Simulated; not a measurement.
# Al2Si4Sc4, a composed functional: a self-consistent calculation at fixed positions

Program: an electronic-structure code (development build), plane waves with its own PAW datasets. The cell is a known structure type with other elements put in, then strained and with its atoms displaced. It was generated, and needn't be a real material.

## Input

Lengths are in Å, energies in eV and positions fractional. Keys for the starting density, mixing and convergence are left out.

```yaml
crystal:
  lattice:
    - [6.454336, -0.097022, 0.039394]
    - [-0.097022, 6.518854, 0.109401]
    - [0.024609, 0.068341, 3.96715]
  atoms:
    - { symbol: Al, position: [0.996738, 0.994569, 0.990297] }
    - { symbol: Al, position: [0.492566, 0.496002, 0.99135] }
    - { symbol: Si, position: [0.371552, 0.886183, 0.002924] }
    - { symbol: Si, position: [0.135165, 0.365776, 0.995104] }
    - { symbol: Si, position: [0.617316, 0.112308, 0.019286] }
    - { symbol: Si, position: [0.872327, 0.62894, 0.978006] }
    - { symbol: Sc, position: [0.18084, 0.676753, 0.509757] }
    - { symbol: Sc, position: [0.315688, 0.196011, 0.489209] }
    - { symbol: Sc, position: [0.816513, 0.325582, 0.472977] }
    - { symbol: Sc, position: [0.677005, 0.832515, 0.513811] }
kpoints:
  mp_grid: { grid: [3, 3, 5], shift: [0.0, 0.5, 0.0] }
magnetization:
  spin_polarized: false
scf:
  occupations: { method: fermi_dirac, width: 0.0526 }
  lower_state_search: "off"
hamiltonian:
  pseudopotentials: { kind: paw }
  xc: { exchange: r2scan, correlation: pbe }
basis:
  ecutwfc: 500
```

## Result

- Free energy: -12206.2920 eV per cell, -1220.6292 eV per atom (its zero depends on the PAW datasets)
- Energy extrapolated to zero smearing: -12206.2754 eV per cell
- Valence electrons: 66
- k-points at the start of the run: 23
- Spin: not polarised

Electrons near each atom are the smooth valence density's integral over a sphere (radii in Å: Al 1.40, Si 1.40, Sc 1.40). The spheres may overlap, only waves up to 11 Å⁻¹ are summed, and the values aren't ionic charges.

| Atom | Electrons |
|---|---|
| Al 1 | 2.25 |
| Al 2 | 2.25 |
| Si 3 | 3.84 |
| Si 4 | 3.77 |
| Si 5 | 3.87 |
| Si 6 | 3.69 |
| Sc 7 | 9.66 |
| Sc 8 | 9.73 |
| Sc 9 | 9.63 |
| Sc 10 | 9.67 |

Long-wave Fourier components of the smooth valence density, as its integral over the cell times exp(-iG·r), in electrons:

| h k l | d, Å | Re | Im |
|---|---|---|---|
| 0 1 0 | 6.514 | -0.19 | -0.68 |
| 1 0 0 | 6.452 | -0.41 | -0.45 |
| 1 -1 0 | 4.655 | -7.31 | 0.82 |
| 1 1 0 | 4.516 | -8.37 | 1.36 |
| 0 0 1 | 3.965 | -20.6 | -0.50 |
| 0 1 1 | 3.440 | -1.96 | 0.55 |
| 1 0 1 | 3.398 | 0.49 | -0.01 |
| 1 0 -1 | 3.359 | -0.47 | 0.05 |
| 0 1 -1 | 3.337 | 3.39 | 0.23 |
| 0 2 0 | 3.257 | -15.2 | 1.80 |
| 2 0 0 | 3.226 | -16.3 | -0.42 |
| 1 -1 -1 | 3.041 | 4.09 | -1.74 |
| 1 1 1 | 3.030 | 2.25 | -1.54 |
| 1 -1 1 | 2.996 | 2.66 | 0.14 |

This state isn't known to be the ground state.
